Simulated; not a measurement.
# Cl6Mo2, r2SCAN: a self-consistent calculation at fixed positions

Program: an electronic-structure code (development build), plane waves with its own PAW datasets. The cell is a known structure type with other elements put in, at an estimated volume. It was generated, and needn't be a real material.

## Input

Lengths are in Å, energies in eV and positions fractional. Keys for the starting density, mixing and convergence are left out.

```yaml
crystal:
  lattice:
    - [6.196526, 0.0, 0.0]
    - [-3.098263, 5.366355, 0.0]
    - [-3.098263, 1.788785, 5.907828]
  atoms:
    - { symbol: Cl, position: [0.7233, 0.9217, 0.2355] }
    - { symbol: Cl, position: [0.0783, 0.5661, 0.2355] }
    - { symbol: Cl, position: [0.4339, 0.2767, 0.2355] }
    - { symbol: Cl, position: [0.2767, 0.0783, 0.7645] }
    - { symbol: Cl, position: [0.9217, 0.4339, 0.7645] }
    - { symbol: Cl, position: [0.5661, 0.7233, 0.7645] }
    - { symbol: Mo, position: [0.33339, 0.66661, 0.00017] }
    - { symbol: Mo, position: [0.66661, 0.33339, 0.99983] }
kpoints:
  mp_grid: { grid: [4, 4, 3], shift: [0.5, 0.5, 0.0] }
magnetization:
  spin_polarized: false
scf:
  occupations: { method: fermi_dirac }
  lower_state_search: "off"
hamiltonian:
  pseudopotentials: { kind: paw }
  xc: r2scan
basis:
  ecutwfc: 500
```

## Result

- Free energy: -16443.3469 eV per cell, -2055.4184 eV per atom (its zero depends on the PAW datasets)
- Energy extrapolated to zero smearing: -16443.1678 eV per cell
- Valence electrons: 70
- k-points at the start of the run: 24
- Spin: not polarised

Electrons near each atom are the smooth valence density's integral over a sphere (radii in Å: Cl 1.28, Mo 1.40). The spheres may overlap, only waves up to 11 Å⁻¹ are summed, and the values aren't ionic charges.

| Atom | Electrons |
|---|---|
| Cl 1 | 6.28 |
| Cl 2 | 6.28 |
| Cl 3 | 6.28 |
| Cl 4 | 6.28 |
| Cl 5 | 6.28 |
| Cl 6 | 6.28 |
| Mo 7 | 12.52 |
| Mo 8 | 12.52 |

Long-wave Fourier components of the smooth valence density, as the integral over the cell of the density times exp(-iG·r), in electrons:

| h k l | d, Å | Re | Im |
|---|---|---|---|
| 0 0 1 | 5.908 | 26.4 | 0.00 |
| 0 1 0 | 5.136 | -13.2 | 0.00 |
| 1 0 0 | 5.136 | -13.2 | 0.00 |
| 1 -1 -1 | 5.136 | -13.2 | 0.00 |
| 0 1 1 | 4.590 | -11.7 | 0.00 |
| 1 0 -1 | 4.590 | -11.7 | 0.00 |
| 1 -1 0 | 4.590 | -11.7 | 0.00 |
| 0 1 -1 | 3.417 | -7.83 | 0.00 |
| 1 0 1 | 3.417 | -7.83 | 0.00 |
| 1 -1 -2 | 3.417 | -7.83 | 0.00 |
| 1 1 0 | 3.098 | 5.08 | 0.00 |
| 1 -2 -1 | 3.098 | 5.08 | 0.00 |
| 2 -1 -1 | 3.098 | 5.08 | 0.00 |
| 0 1 2 | 2.958 | -6.25 | 0.00 |

This state isn't known to be the ground state.
